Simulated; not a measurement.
# In2ZnTe4, a composed functional: a self-consistent calculation at fixed positions

Program: an electronic-structure code (development build), plane waves with its own PAW datasets. The cell is strained, with displaced atoms. It was generated, and needn't be a real material.

## Input

Lengths are in Å, energies in eV and positions fractional. Keys for the starting density, mixing and convergence are left out.

```yaml
crystal:
  lattice:
    - [-0.066104, 6.061196, 0.014713]
    - [6.206233, -0.066104, 0.022456]
    - [3.047616, 2.982838, -6.186253]
  atoms:
    - { symbol: In, position: [0.491224, 0.514911, 0.992026] }
    - { symbol: In, position: [0.786988, 0.233455, 0.482655] }
    - { symbol: Zn, position: [0.993074, 0.005769, 0.983697] }
    - { symbol: Te, position: [0.343262, 0.34126, 0.768395] }
    - { symbol: Te, position: [0.660322, 0.141804, 0.207039] }
    - { symbol: Te, position: [0.899897, 0.871282, 0.749726] }
    - { symbol: Te, position: [0.166891, 0.633149, 0.237477] }
kpoints:
  mp_grid: { grid: [2, 2, 2], shift: [0, 0, 0] }
magnetization:
  spin_polarized: false
scf:
  occupations: { method: methfessel_paxton, width: 0.0908 }
hamiltonian:
  pseudopotentials: { kind: paw }
  xc: { exchange: pbe, correlation: pbe, exx: { coeff: 0.34 } }
basis:
  ecutwfc: 420
```

## Result

The hybrid ran on the mesh above. Its free energy and density were then corrected to a 4×3×3 mesh, by adding the change that a PBE run showed between the two meshes.

- Free energy: -42465.0127 eV per cell, -6066.4304 eV per atom (its zero depends on the PAW datasets)
- Valence electrons: 102
- k-points at the start of the run: 8
- Spin: not polarised

Electrons near each atom are the smooth valence density's integral over a sphere (radii in Å: In 1.40, Zn 1.40, Te 1.40). The spheres may overlap, only waves up to 11 Å⁻¹ are summed, and the values aren't ionic charges.

| Atom | Electrons |
|---|---|
| In 1 | 11.66 |
| In 2 | 11.45 |
| Zn 3 | 11.49 |
| Te 4 | 14.23 |
| Te 5 | 14.27 |
| Te 6 | 14.28 |
| Te 7 | 14.26 |

Long-wave Fourier components of the smooth valence density, as its integral over the cell times exp(-iG·r), in electrons:

| h k l | d, Å | Re | Im |
|---|---|---|---|
| 0 0 1 | 6.205 | 17.1 | 0.91 |
| 0 1 0 | 5.566 | 2.41 | -12.0 |
| 0 1 1 | 5.534 | -0.32 | 11.0 |
| 1 0 0 | 5.456 | 5.24 | 6.53 |
| 1 0 1 | 5.435 | -1.13 | -5.54 |
| 1 -1 0 | 4.383 | 10.3 | 7.10 |
| 1 1 1 | 4.289 | 9.87 | -4.06 |
| 1 -1 1 | 3.583 | 29.0 | 44.2 |
| 1 -1 -1 | 3.577 | 17.5 | -44.9 |
| 1 1 0 | 3.542 | 30.1 | 39.5 |
| 1 1 2 | 3.514 | 27.1 | -39.0 |
| 0 1 -1 | 3.454 | 0.16 | 3.35 |
| 0 1 2 | 3.430 | 1.83 | -9.62 |
| 1 0 -1 | 3.424 | -5.83 | -10.6 |

This state isn't known to be the ground state.
